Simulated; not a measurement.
# Os4F24K4Pd, a composed functional: a self-consistent calculation at fixed positions

Program: an electronic-structure code (development build), plane waves with its own PAW datasets. The cell is a crystal's, with a point defect. It was generated, and needn't be a real material.

## Input

Lengths are in Å, energies in eV and positions fractional. Keys for the starting density, mixing and convergence are left out.

```yaml
crystal:
  lattice:
    - [4.264214, 4.801982, -0.016117]
    - [-5.54735, 4.859249, 0.034142]
    - [-1.267555, -1.3602, 9.54351]
  atoms:
    - { symbol: Os, position: [0.004986, 0.007849, 0.989618] }
    - { symbol: Os, position: [0.016277, 0.004546, 0.507916] }
    - { symbol: Os, position: [0.491245, 0.496952, 0.004324] }
    - { symbol: Os, position: [0.505148, 0.494594, 0.490799] }
    - { symbol: F, position: [0.744802, 0.040424, 0.040211] }
    - { symbol: F, position: [0.767917, 0.026662, 0.559135] }
    - { symbol: F, position: [0.246708, 0.531424, 0.034883] }
    - { symbol: F, position: [0.260703, 0.519755, 0.547334] }
    - { symbol: F, position: [0.402711, 0.287557, 0.391111] }
    - { symbol: F, position: [0.411125, 0.305661, 0.892322] }
    - { symbol: F, position: [0.940921, 0.791244, 0.394917] }
    - { symbol: F, position: [0.913358, 0.790922, 0.888158] }
    - { symbol: F, position: [0.921622, 0.160053, 0.353322] }
    - { symbol: F, position: [0.934339, 0.150797, 0.856176] }
    - { symbol: F, position: [0.461026, 0.675837, 0.356954] }
    - { symbol: F, position: [0.446731, 0.671401, 0.853741] }
    - { symbol: F, position: [0.744397, 0.449086, 0.440618] }
    - { symbol: F, position: [0.760644, 0.45401, 0.948333] }
    - { symbol: F, position: [0.251699, 0.957394, 0.450385] }
    - { symbol: F, position: [0.256542, 0.97927, 0.941519] }
    - { symbol: F, position: [0.104373, 0.179741, 0.113186] }
    - { symbol: F, position: [0.085285, 0.194506, 0.613196] }
    - { symbol: F, position: [0.579788, 0.693076, 0.10129] }
    - { symbol: F, position: [0.589962, 0.676352, 0.608443] }
    - { symbol: F, position: [0.538902, 0.325545, 0.138385] }
    - { symbol: F, position: [0.566194, 0.354501, 0.637344] }
    - { symbol: F, position: [0.053601, 0.827126, 0.155211] }
    - { symbol: F, position: [0.064413, 0.825993, 0.647865] }
    - { symbol: K, position: [0.505724, 0.0101, 0.252384] }
    - { symbol: K, position: [0.500757, 0.997612, 0.756977] }
    - { symbol: K, position: [0.9776, 0.51132, 0.246688] }
    - { symbol: K, position: [0.002352, 0.487143, 0.76567] }
    - { symbol: Pd, position: [0.237139, 0.734222, 0.031751] }
kpoints:
  mp_grid: { grid: [3, 3, 2], shift: [0.0, 0.0, 0.0] }
magnetization:
  spin_polarized: false
scf:
  occupations: { method: fermi_dirac }
  lower_state_search: "off"
hamiltonian:
  pseudopotentials: { kind: paw }
  xc: { exchange: r2scan, correlation: pbe }
basis:
  ecutwfc: 500
```

## Result

- Free energy: -78158.1536 eV per cell, -2368.4289 eV per atom (its zero depends on the PAW datasets)
- Energy extrapolated to zero smearing: -78157.6024 eV per cell
- Valence electrons: 286
- k-points at the start of the run: 10
- Spin: not polarised

Electrons near each atom are the smooth valence density's integral over a sphere (radii in Å: Os 1.40, F 0.96, K 1.40, Pd 1.40). The spheres may overlap, only waves up to 11 Å⁻¹ are summed, and the values aren't ionic charges.

| Atom | Electrons |
|---|---|
| Os 1 | 17.05 |
| Os 2 | 16.77 |
| Os 3 | 17.29 |
| Os 4 | 17.26 |
| F 5 | 6.82 |
| F 6 | 6.87 |
| F 7 | 7.66 |
| F 8 | 6.86 |
| F 9 | 6.81 |
| F 10 | 6.86 |
| F 11 | 6.79 |
| F 12 | 6.80 |
| F 13 | 6.79 |
| F 14 | 6.99 |
| F 15 | 6.82 |
| F 16 | 6.81 |
| F 17 | 6.89 |
| F 18 | 6.79 |
| F 19 | 6.87 |
| F 20 | 6.94 |
| F 21 | 6.86 |
| F 22 | 6.89 |
| F 23 | 6.93 |
| F 24 | 6.86 |
| F 25 | 6.86 |
| F 26 | 6.91 |
| F 27 | 6.81 |
| F 28 | 6.80 |
| K 29 | 7.83 |
| K 30 | 7.82 |
| K 31 | 7.83 |
| K 32 | 7.83 |
| Pd 33 | 19.56 |

Long-wave Fourier components of the smooth valence density, as its integral over the cell times exp(-iG·r), in electrons:

| h k l | d, Å | Re | Im |
|---|---|---|---|
| 0 0 1 | 9.539 | 18.0 | -1.43 |
| 0 1 0 | 7.374 | -1.61 | 13.6 |
| 1 0 0 | 6.300 | 0.64 | -17.3 |
| 0 1 1 | 5.861 | 1.47 | 15.8 |
| 0 1 -1 | 5.808 | -3.96 | 12.5 |
| 1 0 -1 | 5.799 | 3.15 | -18.5 |
| 1 0 1 | 4.844 | -1.89 | -12.2 |
| 1 -1 0 | 4.802 | 43.9 | -4.55 |
| 1 1 0 | 4.779 | 76.3 | 1.13 |
| 0 0 2 | 4.769 | 73.7 | -0.01 |
| 1 -1 -1 | 4.581 | -11.4 | -1.13 |
| 1 1 -1 | 4.536 | 7.93 | 6.12 |
| 1 0 -2 | 4.216 | 4.52 | -16.0 |
| 1 1 1 | 4.050 | 11.1 | 3.75 |

This state isn't known to be the ground state.
